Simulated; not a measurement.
# OsIrCs2S6Zn2, a composed functional: a self-consistent calculation at fixed positions

Program: an electronic-structure code (development build), plane waves with its own PAW datasets. The cell is a crystal's, with a point defect. It was generated, and needn't be a real material.

## Input

Lengths are in Å, energies in eV and positions fractional. Keys for the starting density, mixing and convergence are left out.

```yaml
crystal:
  lattice:
    - [3.918048, 0.020572, -0.014866]
    - [1.920384, -7.495742, 0.034023]
    - [0.039356, 0.058433, -10.323949]
  atoms:
    - { symbol: Os, position: [0.947472, 0.03543, 0.997168] }
    - { symbol: Ir, position: [0.007242, 0.018213, 0.507706] }
    - { symbol: Cs, position: [0.734173, 0.512379, 0.749399] }
    - { symbol: Cs, position: [0.272934, 0.481712, 0.262891] }
    - { symbol: S, position: [0.39692, 0.228191, 0.912753] }
    - { symbol: S, position: [0.612304, 0.792029, 0.42427] }
    - { symbol: S, position: [0.61044, 0.773936, 0.090356] }
    - { symbol: S, position: [0.411392, 0.207571, 0.542521] }
    - { symbol: S, position: [0.057462, 0.861333, 0.747813] }
    - { symbol: S, position: [0.9168, 0.136012, 0.262728] }
    - { symbol: Zn, position: [0.467, 0.052461, 0.737766] }
    - { symbol: Zn, position: [0.537343, 0.955992, 0.247492] }
kpoints:
  mp_grid: { grid: [5, 3, 2], shift: [0.0, 0.5, 0.0] }
magnetization:
  spin_polarized: false
scf:
  occupations: { method: fermi_dirac }
  lower_state_search: "off"
hamiltonian:
  pseudopotentials: { kind: paw }
  xc: { exchange: r2scan, correlation: pbe }
basis:
  ecutwfc: 500
```

## Result

- Free energy: -46803.3453 eV per cell, -3900.2788 eV per atom (its zero depends on the PAW datasets)
- Energy extrapolated to zero smearing: -46803.2390 eV per cell
- Valence electrons: 111
- k-points at the start of the run: 16
- Spin: not polarised

Electrons near each atom are the smooth valence density's integral over a sphere (radii in Å: Os 1.40, Ir 1.40, Cs 1.40, S 1.32, Zn 1.40). The spheres may overlap, only waves up to 11 Å⁻¹ are summed, and the values aren't ionic charges.

| Atom | Electrons |
|---|---|
| Os 1 | 14.23 |
| Ir 2 | 15.62 |
| Cs 3 | 6.71 |
| Cs 4 | 6.71 |
| S 5 | 5.38 |
| S 6 | 5.33 |
| S 7 | 5.34 |
| S 8 | 5.42 |
| S 9 | 5.30 |
| S 10 | 5.37 |
| Zn 11 | 11.45 |
| Zn 12 | 11.79 |

Long-wave Fourier components of the smooth valence density, as its integral over the cell times exp(-iG·r), in electrons:

| h k l | d, Å | Re | Im |
|---|---|---|---|
| 0 0 1 | 10.323 | -3.76 | -0.19 |
| 0 1 0 | 7.505 | 47.3 | -5.63 |
| 0 1 -1 | 6.103 | -9.26 | -0.77 |
| 0 1 1 | 6.039 | 3.66 | -0.04 |
| 0 0 2 | 5.162 | -3.98 | 0.02 |
| 0 1 -2 | 4.275 | 10.1 | -1.96 |
| 0 1 2 | 4.231 | 14.4 | -7.29 |
| 1 0 0 | 3.800 | -2.15 | 4.44 |
| 1 1 0 | 3.781 | -0.20 | 1.18 |
| 0 2 0 | 3.753 | 30.6 | -7.77 |
| 1 0 1 | 3.578 | 2.01 | 5.72 |
| 1 1 1 | 3.556 | -0.06 | 3.53 |
| 1 0 -1 | 3.555 | -3.26 | 2.63 |
| 1 1 -1 | 3.546 | 0.22 | 0.91 |

This state isn't known to be the ground state.
